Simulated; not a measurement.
# Ge4Zr4, r2SCAN: a self-consistent calculation at fixed positions

Program: an electronic-structure code (development build), plane waves with its own PAW datasets. The cell is a known structure type with other elements put in, at an estimated volume. It was generated, and needn't be a real material.

## Input

Lengths are in Å, energies in eV and positions fractional. Keys for the starting density, mixing and convergence are left out.

```yaml
crystal:
  lattice:
    - [5.04704, 0.0, 0.0]
    - [0.0, 5.04704, 0.0]
    - [0.0, 0.0, 5.04704]
  atoms:
    - { symbol: Ge, position: [0.845, 0.845, 0.845] }
    - { symbol: Ge, position: [0.655, 0.155, 0.345] }
    - { symbol: Ge, position: [0.345, 0.655, 0.155] }
    - { symbol: Ge, position: [0.155, 0.345, 0.655] }
    - { symbol: Zr, position: [0.155, 0.155, 0.155] }
    - { symbol: Zr, position: [0.345, 0.845, 0.655] }
    - { symbol: Zr, position: [0.655, 0.345, 0.845] }
    - { symbol: Zr, position: [0.845, 0.655, 0.345] }
kpoints:
  mp_grid: { grid: [4, 4, 4], shift: [0.0, 0.0, 0.0] }
magnetization:
  spin_polarized: false
scf:
  occupations: { method: fermi_dirac, width: 0.0448 }
  lower_state_search: "off"
hamiltonian:
  pseudopotentials: { kind: paw }
  xc: r2scan
basis:
  ecutwfc: 500
```

## Result

- Free energy: -33993.5482 eV per cell, -4249.1935 eV per atom (its zero depends on the PAW datasets)
- Energy extrapolated to zero smearing: -33993.5289 eV per cell
- Valence electrons: 104
- k-points at the start of the run: 11
- Spin: not polarised

Electrons near each atom are the smooth valence density's integral over a sphere (radii in Å: Ge 1.40, Zr 1.40). The spheres may overlap, only waves up to 11 Å⁻¹ are summed, and the values aren't ionic charges.

| Atom | Electrons |
|---|---|
| Ge 1 | 13.51 |
| Ge 2 | 13.51 |
| Ge 3 | 13.51 |
| Ge 4 | 13.51 |
| Zr 5 | 10.46 |
| Zr 6 | 10.46 |
| Zr 7 | 10.46 |
| Zr 8 | 10.46 |

Long-wave Fourier components of the smooth valence density, as the integral over the cell of the density times exp(-iG·r), in electrons:

| h k l | d, Å | Re | Im |
|---|---|---|---|
| 0 1 1 | 3.569 | 0.00 | 6.39 |
| 0 1 -1 | 3.569 | 0.00 | 6.39 |
| 1 0 1 | 3.569 | 0.00 | 6.39 |
| 1 0 -1 | 3.569 | 0.00 | -6.39 |
| 1 1 0 | 3.569 | 0.00 | 6.39 |
| 1 -1 0 | 3.569 | 0.00 | 6.39 |
| 1 1 1 | 2.914 | 10.8 | -8.74 |
| 1 1 -1 | 2.914 | 10.8 | 8.74 |
| 1 -1 1 | 2.914 | 10.8 | 8.74 |
| 1 -1 -1 | 2.914 | 10.8 | -8.74 |
| 0 0 2 | 2.523 | -19.7 | 0.00 |
| 0 2 0 | 2.523 | -19.7 | 0.00 |
| 2 0 0 | 2.523 | -19.7 | 0.00 |
| 0 1 2 | 2.257 | 0.00 | 8.60 |

This state isn't known to be the ground state.
